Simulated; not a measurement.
# Ni4Ga2O8, r2SCAN +U: a self-consistent calculation at fixed positions

Program: an electronic-structure code (development build), plane waves with its own PAW datasets. The cell is a known structure type with other elements put in, at an estimated volume. It was generated, and needn't be a real material.

## Input

Lengths are in Å, energies in eV and positions fractional. Keys for the starting density, mixing and convergence are left out.

```yaml
crystal:
  lattice:
    - [0.0, 4.11450742, 4.11450742]
    - [4.11450742, 0.0, 4.11450742]
    - [4.11450742, 4.11450742, 0.0]
  atoms:
    - { symbol: Ni, position: [0.625, 0.625, 0.625] }
    - { symbol: Ni, position: [0.125, 0.625, 0.625] }
    - { symbol: Ni, position: [0.625, 0.625, 0.125] }
    - { symbol: Ni, position: [0.625, 0.125, 0.625] }
    - { symbol: Ga, position: [0.0, 0.0, 0.0] }
    - { symbol: Ga, position: [0.25, 0.25, 0.25] }
    - { symbol: O, position: [0.368, 0.368, 0.368] }
    - { symbol: O, position: [0.354, 0.882, 0.882] }
    - { symbol: O, position: [0.368, 0.368, 0.896] }
    - { symbol: O, position: [0.882, 0.354, 0.882] }
    - { symbol: O, position: [0.896, 0.368, 0.368] }
    - { symbol: O, position: [0.882, 0.882, 0.882] }
    - { symbol: O, position: [0.368, 0.896, 0.368] }
    - { symbol: O, position: [0.882, 0.882, 0.354] }
kpoints:
  mp_grid: { grid: [4, 4, 4], shift: [0.0, 0.0, 0.0] }
magnetization:
  spin_polarized: false
scf:
  occupations: { method: gaussian, width: 0.0514 }
  lower_state_search: "off"
hamiltonian:
  pseudopotentials: { kind: paw }
  xc: r2scan
  hubbard:
    projectors: all-electron-ortho-atomic
    sites: [{ species: Ni, l: d, u_eff: 5.92 }]
basis:
  ecutwfc: 500
```

## Result

- Free energy: -35489.6153 eV per cell, -2534.9725 eV per atom (its zero depends on the PAW datasets)
- Energy extrapolated to zero smearing: -35489.6052 eV per cell
- Valence electrons: 146
- k-points at the start of the run: 8
- Spin: not polarised

Electrons near each atom are the smooth valence density's integral over a sphere (radii in Å: Ni 1.38, Ga 1.40, O 0.95). The spheres may overlap, only waves up to 11 Å⁻¹ are summed, and the values aren't ionic charges.

| Atom | Electrons |
|---|---|
| Ni 1 | 17.51 |
| Ni 2 | 17.51 |
| Ni 3 | 17.51 |
| Ni 4 | 17.51 |
| Ga 5 | 15.24 |
| Ga 6 | 15.24 |
| O 7 | 5.76 |
| O 8 | 5.76 |
| O 9 | 5.76 |
| O 10 | 5.76 |
| O 11 | 5.76 |
| O 12 | 5.76 |
| O 13 | 5.76 |
| O 14 | 5.76 |

Eigenvalues of the Hubbard occupation matrices (for one spin):

- Ni 1 3d: 0.61 0.61 1.00 1.00 1.00
- Ni 2 3d: 0.61 0.61 1.00 1.00 1.00
- Ni 3 3d: 0.61 0.61 1.00 1.00 1.00
- Ni 4 3d: 0.61 0.61 1.00 1.00 1.00

Long-wave Fourier components of the smooth valence density, as its integral over the cell times exp(-iG·r), in electrons:

| h k l | d, Å | Re | Im |
|---|---|---|---|
| 0 0 1 | 4.751 | -9.44 | 9.44 |
| 0 1 0 | 4.751 | -9.44 | 9.44 |
| 1 0 0 | 4.751 | -9.44 | 9.44 |
| 1 1 1 | 4.751 | -9.44 | -9.44 |
| 0 1 -1 | 2.909 | 17.9 | 0.00 |
| 1 0 -1 | 2.909 | 17.9 | 0.00 |
| 1 1 2 | 2.909 | 17.9 | 0.00 |
| 1 2 1 | 2.909 | 17.9 | 0.00 |
| 1 -1 0 | 2.909 | 17.9 | 0.00 |
| 2 1 1 | 2.909 | 17.9 | 0.00 |
| 0 1 2 | 2.481 | 25.9 | 25.9 |
| 0 2 1 | 2.481 | 25.9 | 25.9 |
| 1 0 2 | 2.481 | 25.9 | 25.9 |
| 1 1 -1 | 2.481 | 25.9 | -25.9 |

A later search on this cell and these settings reached a state 121 meV per atom lower, so the state above isn't the ground state.
